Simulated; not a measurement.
# Sr2Cl4O8, PBE: a self-consistent calculation at fixed positions

Program: an electronic-structure code (development build), plane waves with its own PAW datasets. The cell is a slab in vacuum. It was generated, and needn't be a real material.

## Input

Lengths are in Å, energies in eV and positions fractional. Keys for the starting density, mixing and convergence are left out.

```yaml
crystal:
  lattice:
    - [10.908734, 0.0, 0.0]
    - [0.116714, -6.087266, 0.0]
    - [0.0, 0.0, 17.59116629]
  atoms:
    - { symbol: Sr, position: [0.16467, 0.744915, 0.5484706] }
    - { symbol: Sr, position: [0.382588, 0.255749, 0.44470331] }
    - { symbol: Cl, position: [0.503174, 0.743644, 0.55708963] }
    - { symbol: Cl, position: [0.839877, 0.736374, 0.54615015] }
    - { symbol: Cl, position: [0.04658, 0.247062, 0.4414383] }
    - { symbol: Cl, position: [0.724644, 0.249343, 0.44945843] }
    - { symbol: O, position: [0.398015, 0.895143, 0.53884614] }
    - { symbol: O, position: [0.946375, 0.89888, 0.54893499] }
    - { symbol: O, position: [0.255017, 0.599122, 0.41668882] }
    - { symbol: O, position: [0.522457, 0.591956, 0.48422387] }
    - { symbol: O, position: [0.166326, 0.104956, 0.45259119] }
    - { symbol: O, position: [0.609298, 0.10476, 0.44485435] }
    - { symbol: O, position: [0.304623, 0.390461, 0.58331118] }
    - { symbol: O, position: [0.02516, 0.398792, 0.51451597] }
kpoints:
  mp_grid: { grid: [2, 3, 1], shift: [0.0, 0.5, 0.0] }
magnetization:
  spin_polarized: false
scf:
  occupations: { method: fermi_dirac }
hamiltonian:
  pseudopotentials: { kind: paw }
  xc: pbe
basis:
  ecutwfc: 420
```

## Result

- Free energy: -15930.7196 eV per cell, -1137.9085 eV per atom (its zero depends on the PAW datasets)
- Energy extrapolated to zero smearing: -15930.3237 eV per cell
- Valence electrons: 96
- k-points at the start of the run: 4
- Spin: not polarised

Electrons near each atom are the smooth valence density's integral over a sphere (radii in Å: Sr 1.40, Cl 1.28, O 0.95). The spheres may overlap, only waves up to 11 Å⁻¹ are summed, and the values aren't ionic charges.

| Atom | Electrons |
|---|---|
| Sr 1 | 7.96 |
| Sr 2 | 7.98 |
| Cl 3 | 7.51 |
| Cl 4 | 6.75 |
| Cl 5 | 7.23 |
| Cl 6 | 6.70 |
| O 7 | 5.85 |
| O 8 | 5.75 |
| O 9 | 5.34 |
| O 10 | 5.67 |
| O 11 | 5.76 |
| O 12 | 5.72 |
| O 13 | 5.31 |
| O 14 | 5.66 |

Long-wave Fourier components of the smooth valence density, as its integral over the cell times exp(-iG·r), in electrons:

| h k l | d, Å | Re | Im |
|---|---|---|---|
| 0 0 1 | 17.591 | -89.2 | -1.22 |
| 1 0 0 | 10.907 | -2.84 | -18.2 |
| 1 0 1 | 9.270 | 2.40 | 17.9 |
| 1 0 -1 | 9.270 | 2.42 | 14.3 |
| 0 0 2 | 8.796 | 70.6 | 2.00 |
| 1 0 2 | 6.847 | -1.34 | -14.2 |
| 1 0 -2 | 6.847 | -1.21 | -6.98 |
| 0 1 0 | 6.087 | -1.75 | -0.74 |
| 0 0 3 | 5.864 | -45.4 | -2.08 |
| 0 1 1 | 5.753 | -10.6 | -0.02 |
| 0 1 -1 | 5.753 | 12.9 | 0.87 |
| 2 0 0 | 5.453 | 3.99 | 0.22 |
| 1 1 0 | 5.359 | 1.09 | 5.31 |
| 1 -1 0 | 5.273 | 1.87 | 8.16 |

This state isn't known to be the ground state.
